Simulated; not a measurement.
# F8Ag2Na2, a composed functional: a self-consistent calculation at fixed positions

Program: an electronic-structure code (development build), plane waves with its own PAW datasets. The cell is strained, with displaced atoms. It was generated, and needn't be a real material.

## Input

Lengths are in Å, energies in eV and positions fractional. Keys for the starting density, mixing and convergence are left out.

```yaml
crystal:
  lattice:
    - [-0.096027, 5.601259, -0.013686]
    - [5.615504, -0.096027, -0.062014]
    - [2.818842, 2.76566, -5.280869]
  atoms:
    - { symbol: F, position: [0.826303, 0.303944, 0.730667] }
    - { symbol: F, position: [0.314223, 0.465603, 0.748638] }
    - { symbol: F, position: [0.410063, 0.966531, 0.756718] }
    - { symbol: F, position: [0.952455, 0.787543, 0.755912] }
    - { symbol: F, position: [0.713873, 0.529914, 0.230074] }
    - { symbol: F, position: [0.209348, 0.735387, 0.239102] }
    - { symbol: F, position: [0.053292, 0.214621, 0.248945] }
    - { symbol: F, position: [0.559551, 0.073851, 0.242931] }
    - { symbol: Ag, position: [0.460082, 0.992344, 0.011316] }
    - { symbol: Ag, position: [0.002731, 0.483122, 0.007199] }
    - { symbol: Na, position: [0.267233, 0.261411, 0.481532] }
    - { symbol: Na, position: [0.773601, 0.768648, 0.492313] }
kpoints:
  mp_grid: { grid: [4, 4, 4], shift: [0.5, 0.0, 0.5] }
magnetization:
  spin_polarized: false
scf:
  occupations: { method: fermi_dirac }
  lower_state_search: "off"
hamiltonian:
  pseudopotentials: { kind: paw }
  xc:
    exchange: { pbe: { weight: 1.0, kappa: 0.999, mu: 0.1383 } }
    correlation: pbesol
basis:
  ecutwfc: 420
```

## Result

- Free energy: -24442.7498 eV per cell, -2036.8958 eV per atom (its zero depends on the PAW datasets)
- Energy extrapolated to zero smearing: -24442.7497 eV per cell
- Valence electrons: 112
- k-points at the start of the run: 32
- Spin: not polarised

Electrons near each atom are the smooth valence density's integral over a sphere (radii in Å: F 0.96, Ag 1.40, Na 1.40). The spheres may overlap, only waves up to 11 Å⁻¹ are summed, and the values aren't ionic charges.

| Atom | Electrons |
|---|---|
| F 1 | 6.63 |
| F 2 | 6.68 |
| F 3 | 6.69 |
| F 4 | 6.67 |
| F 5 | 6.75 |
| F 6 | 6.98 |
| F 7 | 6.76 |
| F 8 | 6.65 |
| Ag 9 | 19.35 |
| Ag 10 | 19.09 |
| Na 11 | 8.29 |
| Na 12 | 8.25 |

Long-wave Fourier components of the smooth valence density, as the integral over the cell of the density times exp(-iG·r), in electrons:

| h k l | d, Å | Re | Im |
|---|---|---|---|
| 0 0 1 | 5.242 | 17.7 | -2.97 |
| 0 1 1 | 4.995 | -2.59 | -0.82 |
| 1 0 1 | 4.950 | 0.84 | -3.08 |
| 1 0 0 | 4.927 | 2.24 | -5.61 |
| 0 1 0 | 4.902 | 0.05 | -2.45 |
| 1 -1 0 | 4.033 | -25.8 | -5.18 |
| 1 1 1 | 3.897 | -23.4 | -6.37 |
| 1 -1 -1 | 3.216 | -38.4 | -3.22 |
| 1 -1 1 | 3.178 | -39.2 | -0.03 |
| 1 1 2 | 3.157 | -42.2 | -1.17 |
| 1 1 0 | 3.099 | -36.3 | -3.90 |
| 0 1 2 | 2.997 | 0.23 | 1.94 |
| 1 0 2 | 2.972 | 1.94 | -1.22 |
| 1 0 -1 | 2.957 | -1.46 | -4.58 |

This state isn't known to be the ground state.
